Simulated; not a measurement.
# MnSb2O6, PBE with spin-orbit coupling: a self-consistent calculation at fixed positions

Program: an electronic-structure code (development build), plane waves with its own PAW datasets. The cell matches entry 4342220 of the Crystallography Open Database, at 0.977 times its volume per atom.

## Input

Lengths are in Å, energies in eV and positions fractional. Keys for the starting density, mixing and convergence are left out.

```yaml
crystal:
  lattice:
    - [5.16592, 0.0, 0.0]
    - [-2.582955, 4.473815, 0.0]
    - [0.0, 0.0, 4.626427]
  atoms:
    - { symbol: Mn, position: [0.0, 0.0, 0.0] }
    - { symbol: Sb, position: [0.33333, 0.66667, 0.5] }
    - { symbol: Sb, position: [0.66667, 0.33333, 0.5] }
    - { symbol: O, position: [0.3565, 0.0, 0.2677] }
    - { symbol: O, position: [0.0, 0.3565, 0.2677] }
    - { symbol: O, position: [0.6435, 0.6435, 0.2677] }
    - { symbol: O, position: [0.0, 0.6435, 0.7323] }
    - { symbol: O, position: [0.6435, 0.0, 0.7323] }
    - { symbol: O, position: [0.3565, 0.3565, 0.7323] }
kpoints:
  mp_grid: { grid: [4, 4, 4], shift: [0.0, 0.0, 0.0] }
magnetization:
  noncollinear: true
  spin_orbit: true
scf:
  occupations: { method: fermi_dirac }
hamiltonian:
  pseudopotentials: { kind: paw_fr }
  xc: pbe
basis:
  ecutwfc: 420
```

## Result

- Free energy: -20271.5951 eV per cell, -2252.3995 eV per atom (its zero depends on the PAW datasets)
- Energy extrapolated to zero smearing: -20271.4686 eV per cell
- Valence electrons: 81
- k-points at the start of the run: 13
- Spin: spinor wavefunctions, with every site's spin moment under 0.01 μB

Electrons near each atom are the smooth valence density's integral over a sphere (radii in Å: Mn 1.40, Sb 1.40, O 0.95). The spheres may overlap, only waves up to 11 Å⁻¹ are summed, and the values aren't ionic charges.

| Atom | Electrons |
|---|---|
| Mn 1 | 14.05 |
| Sb 2 | 14.07 |
| Sb 3 | 14.07 |
| O 4 | 5.76 |
| O 5 | 5.76 |
| O 6 | 5.76 |
| O 7 | 5.76 |
| O 8 | 5.76 |
| O 9 | 5.76 |

Long-wave Fourier components of the smooth valence density, as its integral over the cell times exp(-iG·r), in electrons:

| h k l | d, Å | Re | Im |
|---|---|---|---|
| 0 0 1 | 4.626 | -13.7 | 0.00 |
| 1 -1 0 | 4.474 | -1.36 | 0.00 |
| 0 1 0 | 4.474 | -1.36 | 0.00 |
| 1 0 0 | 4.474 | -1.36 | 0.00 |
| 0 1 1 | 3.216 | 20.1 | 0.00 |
| 0 1 -1 | 3.216 | 20.1 | 0.00 |
| 1 0 1 | 3.216 | 20.1 | 0.00 |
| 1 0 -1 | 3.216 | 20.1 | 0.00 |
| 1 -1 1 | 3.216 | 20.1 | 0.00 |
| 1 -1 -1 | 3.216 | 20.1 | 0.00 |
| 1 -2 0 | 2.583 | 12.9 | 0.00 |
| 2 -1 0 | 2.583 | 12.9 | 0.00 |
| 1 1 0 | 2.583 | 12.9 | 0.00 |
| 0 0 2 | 2.313 | 1.75 | 0.00 |

A later search on this cell and these settings reached a state 306 meV per atom lower, so the state above isn't the ground state.
